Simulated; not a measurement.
# Zn4P6Ca4Cu2, a composed functional: a self-consistent calculation at fixed positions

Program: an electronic-structure code (development build), plane waves with its own PAW datasets. The cell is strained, with displaced atoms. It was generated, and needn't be a real material.

## Input

Lengths are in Å, energies in eV and positions fractional. Keys for the starting density, mixing and convergence are left out.

```yaml
crystal:
  lattice:
    - [1.991361, 3.39942, 0.002702]
    - [-1.96757, 3.385684, -0.013329]
    - [0.085013, -0.032535, 20.670441]
  atoms:
    - { symbol: Zn, position: [0.347995, 0.335368, 0.545518] }
    - { symbol: Zn, position: [0.651946, 0.657973, 0.043773] }
    - { symbol: Zn, position: [0.321078, 0.308406, 0.959798] }
    - { symbol: Zn, position: [0.705423, 0.66433, 0.460372] }
    - { symbol: P, position: [0.335827, 0.310485, 0.752496] }
    - { symbol: P, position: [0.687048, 0.657594, 0.253696] }
    - { symbol: Ca, position: [0.007123, 0.009058, 0.658833] }
    - { symbol: Ca, position: [0.021738, 0.006782, 0.158241] }
    - { symbol: Ca, position: [0.997688, 0.018374, 0.839067] }
    - { symbol: Ca, position: [0.029579, 0.958351, 0.339991] }
    - { symbol: P, position: [0.370483, 0.329263, 0.074898] }
    - { symbol: P, position: [0.669799, 0.695851, 0.571509] }
    - { symbol: P, position: [0.32777, 0.366131, 0.419158] }
    - { symbol: P, position: [0.653349, 0.692394, 0.922587] }
    - { symbol: Cu, position: [0.331884, 0.349554, 0.25015] }
    - { symbol: Cu, position: [0.6644, 0.665219, 0.75122] }
kpoints:
  mp_grid: { grid: [5, 5, 1], shift: [0.0, 0.5, 0.0] }
magnetization:
  spin_polarized: false
scf:
  occupations: { method: cold, width: 0.084 }
  lower_state_search: "off"
hamiltonian:
  pseudopotentials: { kind: paw }
  xc: { exchange: { rpbe: 0.4, b88: 0.6 }, correlation: pbe }
basis:
  ecutwfc: 420
```

## Result

- Free energy: -38421.3335 eV per cell, -2401.3333 eV per atom (its zero depends on the PAW datasets)
- Energy extrapolated to zero smearing: -38421.3335 eV per cell
- Valence electrons: 156
- k-points at the start of the run: 13
- Spin: not polarised

Electrons near each atom are the smooth valence density's integral over a sphere (radii in Å: Zn 1.40, P 1.39, Ca 1.40, Cu 1.40). The spheres may overlap, only waves up to 11 Å⁻¹ are summed, and the values aren't ionic charges.

| Atom | Electrons |
|---|---|
| Zn 1 | 11.54 |
| Zn 2 | 11.58 |
| Zn 3 | 11.56 |
| Zn 4 | 11.54 |
| P 5 | 4.88 |
| P 6 | 4.87 |
| Ca 7 | 8.55 |
| Ca 8 | 8.56 |
| Ca 9 | 8.59 |
| Ca 10 | 8.65 |
| P 11 | 4.88 |
| P 12 | 4.88 |
| P 13 | 4.74 |
| P 14 | 4.77 |
| Cu 15 | 18.96 |
| Cu 16 | 18.97 |

Long-wave Fourier components of the smooth valence density, as its integral over the cell times exp(-iG·r), in electrons:

| h k l | d, Å | Re | Im |
|---|---|---|---|
| 0 0 1 | 20.670 | 0.10 | 0.02 |
| 0 0 2 | 10.335 | -11.6 | -0.23 |
| 0 0 3 | 6.890 | -0.07 | 0.00 |
| 0 0 4 | 5.168 | 36.6 | -3.16 |
| 0 0 5 | 4.134 | 0.82 | 0.70 |
| 0 0 6 | 3.445 | -21.4 | 1.30 |
| 1 0 0 | 3.430 | -14.8 | -1.51 |
| 0 1 0 | 3.409 | -16.0 | 0.61 |
| 1 1 0 | 3.393 | -15.5 | -0.89 |
| 1 0 1 | 3.386 | -21.3 | -2.30 |
| 1 0 -1 | 3.381 | 17.2 | -0.83 |
| 0 1 -1 | 3.368 | 16.4 | -5.17 |
| 0 1 1 | 3.359 | -13.6 | 0.21 |
| 1 1 -1 | 3.349 | -19.5 | -2.41 |

This state isn't known to be the ground state.
